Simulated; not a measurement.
# Bi4Nd2Au2, PBE: a self-consistent calculation at fixed positions

Program: an electronic-structure code (development build), plane waves with its own PAW datasets. The cell is disordered. It was generated, and needn't be a real material.

## Input

Lengths are in Å, energies in eV and positions fractional. Keys for the starting density, mixing and convergence are left out.

```yaml
crystal:
  lattice:
    - [5.438438, -0.740505, -0.249278]
    - [-0.758717, 6.297092, -0.010607]
    - [0.032787, -0.570349, 6.64352]
  atoms:
    - { symbol: Bi, position: [0.815821, 0.555309, 0.504552] }
    - { symbol: Bi, position: [0.484315, 0.639958, 0.819544] }
    - { symbol: Nd, position: [0.384628, 0.123967, 0.681822] }
    - { symbol: Nd, position: [0.03734, 0.7972, 0.034538] }
    - { symbol: Bi, position: [0.825574, 0.021567, 0.41641] }
    - { symbol: Bi, position: [0.343904, 0.663301, 0.401523] }
    - { symbol: Au, position: [0.985501, 0.287519, 0.94502] }
    - { symbol: Au, position: [0.563091, 0.356768, 0.129745] }
kpoints:
  mp_grid: { grid: [4, 3, 3], shift: [0.5, 0.0, 0.5] }
magnetization:
  spin_polarized: false
scf:
  occupations: { method: fermi_dirac }
  lower_state_search: "off"
hamiltonian:
  pseudopotentials: { kind: paw }
  xc: pbe
basis:
  ecutwfc: 420
```

## Result

- Free energy: -90544.0058 eV per cell, -11318.0007 eV per atom (its zero depends on the PAW datasets)
- Energy extrapolated to zero smearing: -90543.3549 eV per cell
- Valence electrons: 126
- k-points at the start of the run: 18
- Spin: not polarised

Electrons near each atom are the smooth valence density's integral over a sphere (radii in Å: Bi 1.40, Nd 1.40, Au 1.40). The spheres may overlap, only waves up to 11 Å⁻¹ are summed, and the values aren't ionic charges.

| Atom | Electrons |
|---|---|
| Bi 1 | 12.98 |
| Bi 2 | 13.02 |
| Nd 3 | 11.55 |
| Nd 4 | 11.55 |
| Bi 5 | 12.92 |
| Bi 6 | 13.02 |
| Au 7 | 17.77 |
| Au 8 | 17.82 |

Long-wave Fourier components of the smooth valence density, as its integral over the cell times exp(-iG·r), in electrons:

| h k l | d, Å | Re | Im |
|---|---|---|---|
| 0 0 1 | 6.633 | 5.33 | -0.46 |
| 0 1 0 | 6.108 | -16.9 | -3.70 |
| 1 0 0 | 5.309 | -4.68 | 8.68 |
| 0 1 -1 | 4.729 | -9.02 | -19.6 |
| 1 -1 0 | 4.637 | 3.65 | -0.84 |
| 0 1 1 | 4.290 | -6.00 | -14.2 |
| 1 0 -1 | 4.256 | -1.11 | -3.75 |
| 1 0 1 | 4.043 | 16.4 | -6.78 |
| 1 -1 1 | 3.852 | -3.06 | -2.71 |
| 1 -1 -1 | 3.751 | 8.41 | -4.21 |
| 1 1 0 | 3.579 | 20.8 | -5.60 |
| 0 0 2 | 3.317 | 21.1 | 8.78 |
| 1 1 -1 | 3.280 | -9.05 | 14.3 |
| 0 2 0 | 3.054 | -10.1 | -8.26 |

This state isn't known to be the ground state.
